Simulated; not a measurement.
# Ta2Rb4S8Cu2, PBE: a self-consistent calculation at fixed positions

Program: an electronic-structure code (development build), plane waves with its own PAW datasets. The cell is a slab in vacuum. It was generated, and needn't be a real material.

## Input

Lengths are in Å, energies in eV and positions fractional. Keys for the starting density, mixing and convergence are left out.

```yaml
crystal:
  lattice:
    - [7.51295, 0.0, 0.0]
    - [-3.195416, 14.346543, 0.0]
    - [0.0, 0.0, 15.181886]
  atoms:
    - { symbol: Ta, position: [0.175671, 0.819716, 0.105918] }
    - { symbol: Ta, position: [0.615063, 0.363702, 0.175223] }
    - { symbol: Rb, position: [0.094221, 0.262063, 0.231649] }
    - { symbol: Rb, position: [0.071518, 0.564049, 0.251327] }
    - { symbol: Rb, position: [0.71748, 0.92616, 0.04862] }
    - { symbol: Rb, position: [0.727607, 0.622889, 0.023739] }
    - { symbol: S, position: [0.364371, 0.713163, 0.112462] }
    - { symbol: S, position: [0.918244, 0.763578, 0.191239] }
    - { symbol: S, position: [0.867197, 0.017194, 0.245037] }
    - { symbol: S, position: [0.337322, 0.961666, 0.152633] }
    - { symbol: S, position: [0.4262, 0.474412, 0.159952] }
    - { symbol: S, position: [0.880321, 0.422156, 0.092974] }
    - { symbol: S, position: [0.918467, 0.163223, 0.030828] }
    - { symbol: S, position: [0.47466, 0.225104, 0.126595] }
    - { symbol: Cu, position: [0.07699, 0.912045, 0.241001] }
    - { symbol: Cu, position: [0.73351, 0.27344, 0.037595] }
kpoints:
  mp_grid: { grid: [3, 2, 1], shift: [0.0, 0.0, 0.0] }
magnetization:
  spin_polarized: false
scf:
  occupations: { method: fermi_dirac }
  lower_state_search: "off"
hamiltonian:
  pseudopotentials: { kind: paw }
  xc: pbe
basis:
  ecutwfc: 420
```

## Result

- Free energy: -53406.1042 eV per cell, -3337.8815 eV per atom (its zero depends on the PAW datasets)
- Energy extrapolated to zero smearing: -53405.8265 eV per cell
- Valence electrons: 148
- k-points at the start of the run: 4
- Spin: not polarised

Electrons near each atom are the smooth valence density's integral over a sphere (radii in Å: Ta 1.40, Rb 1.40, S 1.32, Cu 1.40). The spheres may overlap, only waves up to 11 Å⁻¹ are summed, and the values aren't ionic charges.

| Atom | Electrons |
|---|---|
| Ta 1 | 11.27 |
| Ta 2 | 11.27 |
| Rb 3 | 7.43 |
| Rb 4 | 7.44 |
| Rb 5 | 7.43 |
| Rb 6 | 7.43 |
| S 7 | 5.28 |
| S 8 | 5.36 |
| S 9 | 5.03 |
| S 10 | 5.33 |
| S 11 | 5.24 |
| S 12 | 5.34 |
| S 13 | 5.05 |
| S 14 | 5.41 |
| Cu 15 | 18.42 |
| Cu 16 | 18.45 |

Long-wave Fourier components of the smooth valence density, as its integral over the cell times exp(-iG·r), in electrons:

| h k l | d, Å | Re | Im |
|---|---|---|---|
| 0 0 1 | 15.182 | 80.6 | -96.6 |
| 0 1 0 | 14.347 | 7.33 | -4.61 |
| 0 1 1 | 10.427 | 2.05 | -17.2 |
| 0 1 -1 | 10.427 | -4.91 | -1.27 |
| 0 0 2 | 7.591 | -13.1 | -70.8 |
| 1 0 0 | 7.333 | 21.6 | 15.3 |
| 1 -1 0 | 7.194 | -11.7 | -29.2 |
| 0 2 0 | 7.173 | -14.9 | 34.6 |
| 0 1 2 | 6.710 | -11.3 | -11.9 |
| 0 1 -2 | 6.710 | -6.62 | -15.4 |
| 1 0 1 | 6.603 | -10.7 | 3.21 |
| 1 0 -1 | 6.603 | 4.30 | 46.2 |
| 1 -1 1 | 6.501 | -43.4 | -13.6 |
| 1 -1 -1 | 6.501 | 6.92 | -11.7 |

This state isn't known to be the ground state.
